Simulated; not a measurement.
# AuBeSe2, PBE0: a self-consistent calculation at fixed positions

Program: an electronic-structure code (development build), plane waves with its own PAW datasets. The cell is a known structure type with other elements put in, at an estimated volume. It was generated, and needn't be a real material.

## Input

Lengths are in Å, energies in eV and positions fractional. Keys for the starting density, mixing and convergence are left out.

```yaml
crystal:
  lattice:
    - [1.764658, 3.056478, 0.0]
    - [-1.764658, 3.056478, 0.0]
    - [-1.764658, 1.018822, 7.250925]
  atoms:
    - { symbol: Au, position: [0.8327, 0.3346, 0.4982] }
    - { symbol: Be, position: [0.3333, 0.3334, 0.9999] }
    - { symbol: Se, position: [0.9403, 0.1194, 0.821] }
    - { symbol: Se, position: [0.7253, 0.5494, 0.176] }
kpoints:
  mp_grid: { grid: [4, 4, 2], shift: [0, 0, 0] }
magnetization:
  spin_polarized: false
scf:
  occupations: { method: fermi_dirac, width: 0.1077 }
hamiltonian:
  pseudopotentials: { kind: paw }
  xc: pbe0
basis:
  ecutwfc: 420
```

## Result

The hybrid ran on the mesh above. Its free energy and density were then corrected to a 6×6×3 mesh, by adding the change that a PBE run showed between the two meshes.

- Free energy: -24183.6732 eV per cell, -6045.9183 eV per atom (its zero depends on the PAW datasets)
- Valence electrons: 53
- k-points at the start of the run: 14
- Spin: not polarised

Electrons near each atom are the smooth valence density's integral over a sphere (radii in Å: Au 1.40, Be 1.31, Se 1.40). The spheres may overlap, only waves up to 11 Å⁻¹ are summed, and the values aren't ionic charges.

| Atom | Electrons |
|---|---|
| Au 1 | 17.97 |
| Be 2 | 1.90 |
| Se 3 | 15.19 |
| Se 4 | 15.20 |

Long-wave Fourier components of the smooth valence density, as its integral over the cell times exp(-iG·r), in electrons:

| h k l | d, Å | Re | Im |
|---|---|---|---|
| 0 0 1 | 7.251 | -2.77 | -0.07 |
| 0 0 2 | 3.626 | -0.47 | 0.02 |
| 1 0 0 | 3.027 | 14.1 | 24.6 |
| 1 1 0 | 3.027 | 14.1 | -24.6 |
| 0 1 1 | 3.027 | 14.1 | 24.5 |
| 0 1 0 | 2.942 | -8.43 | -14.3 |
| 1 0 -1 | 2.942 | -8.42 | -14.4 |
| 1 1 1 | 2.942 | -8.42 | 14.4 |
| 1 0 1 | 2.664 | 3.61 | 6.39 |
| 1 1 -1 | 2.664 | 3.61 | -6.39 |
| 0 1 2 | 2.664 | 3.60 | 6.37 |
| 0 1 -1 | 2.501 | -4.58 | -7.71 |
| 1 0 -2 | 2.501 | -4.58 | -7.73 |
| 1 1 2 | 2.501 | -4.58 | 7.73 |

This state isn't known to be the ground state.
